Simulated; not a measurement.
# P4Si2Bi2, r2SCAN: a self-consistent calculation at fixed positions

Program: an electronic-structure code (development build), plane waves with its own PAW datasets. The cell is a known structure type with other elements put in, then strained and with its atoms displaced. It was generated, and needn't be a real material.

## Input

Lengths are in Å, energies in eV and positions fractional. Keys for the starting density, mixing and convergence are left out.

```yaml
crystal:
  lattice:
    - [0.142586, 6.26243, -0.082755]
    - [5.979627, 0.142586, -0.046077]
    - [3.101713, 3.275438, -5.306202]
  atoms:
    - { symbol: P, position: [0.67046, 0.119872, 0.24998] }
    - { symbol: P, position: [0.874973, 0.92817, 0.741331] }
    - { symbol: P, position: [0.068741, 0.618258, 0.262348] }
    - { symbol: P, position: [0.384662, 0.341616, 0.739081] }
    - { symbol: Si, position: [0.00267, 0.016077, 0.995675] }
    - { symbol: Si, position: [0.751065, 0.255277, 0.500954] }
    - { symbol: Bi, position: [0.24449, 0.750358, 0.495358] }
    - { symbol: Bi, position: [0.493378, 0.492462, 0.013317] }
kpoints:
  mp_grid: { grid: [4, 4, 4], shift: [0.0, 0.0, 0.5] }
magnetization:
  spin_polarized: false
scf:
  occupations: { method: fermi_dirac, width: 0.0165 }
  lower_state_search: "off"
hamiltonian:
  pseudopotentials: { kind: paw }
  xc: r2scan
basis:
  ecutwfc: 500
```

## Result

- Free energy: -29134.3572 eV per cell, -3641.7946 eV per atom (its zero depends on the PAW datasets)
- Energy extrapolated to zero smearing: -29134.3554 eV per cell
- Valence electrons: 58
- k-points at the start of the run: 32
- Spin: not polarised

Electrons near each atom are the smooth valence density's integral over a sphere (radii in Å: P 1.39, Si 1.40, Bi 1.40). The spheres may overlap, only waves up to 11 Å⁻¹ are summed, and the values aren't ionic charges.

| Atom | Electrons |
|---|---|
| P 1 | 4.58 |
| P 2 | 4.53 |
| P 3 | 4.59 |
| P 4 | 4.59 |
| Si 5 | 3.29 |
| Si 6 | 3.44 |
| Bi 7 | 12.85 |
| Bi 8 | 12.82 |

Long-wave Fourier components of the smooth valence density, as its integral over the cell times exp(-iG·r), in electrons:

| h k l | d, Å | Re | Im |
|---|---|---|---|
| 1 0 1 | 5.435 | -8.78 | 8.22 |
| 1 0 0 | 5.310 | -7.40 | -7.92 |
| 0 0 1 | 5.240 | -0.78 | -1.28 |
| 0 1 1 | 5.223 | -7.18 | -7.73 |
| 0 1 0 | 5.158 | -7.96 | 6.88 |
| 1 1 1 | 4.424 | -0.09 | -0.31 |
| 1 -1 0 | 4.224 | 0.01 | -0.12 |
| 1 1 2 | 3.431 | 20.7 | -8.92 |
| 1 1 0 | 3.332 | 20.1 | 9.21 |
| 1 -1 1 | 3.301 | 19.6 | 8.24 |
| 1 -1 -1 | 3.276 | 19.7 | -7.24 |
| 2 0 1 | 3.128 | 11.6 | 0.68 |
| 1 0 2 | 3.085 | -6.82 | -6.62 |
| 0 1 2 | 3.035 | -8.40 | 8.35 |

This state isn't known to be the ground state.
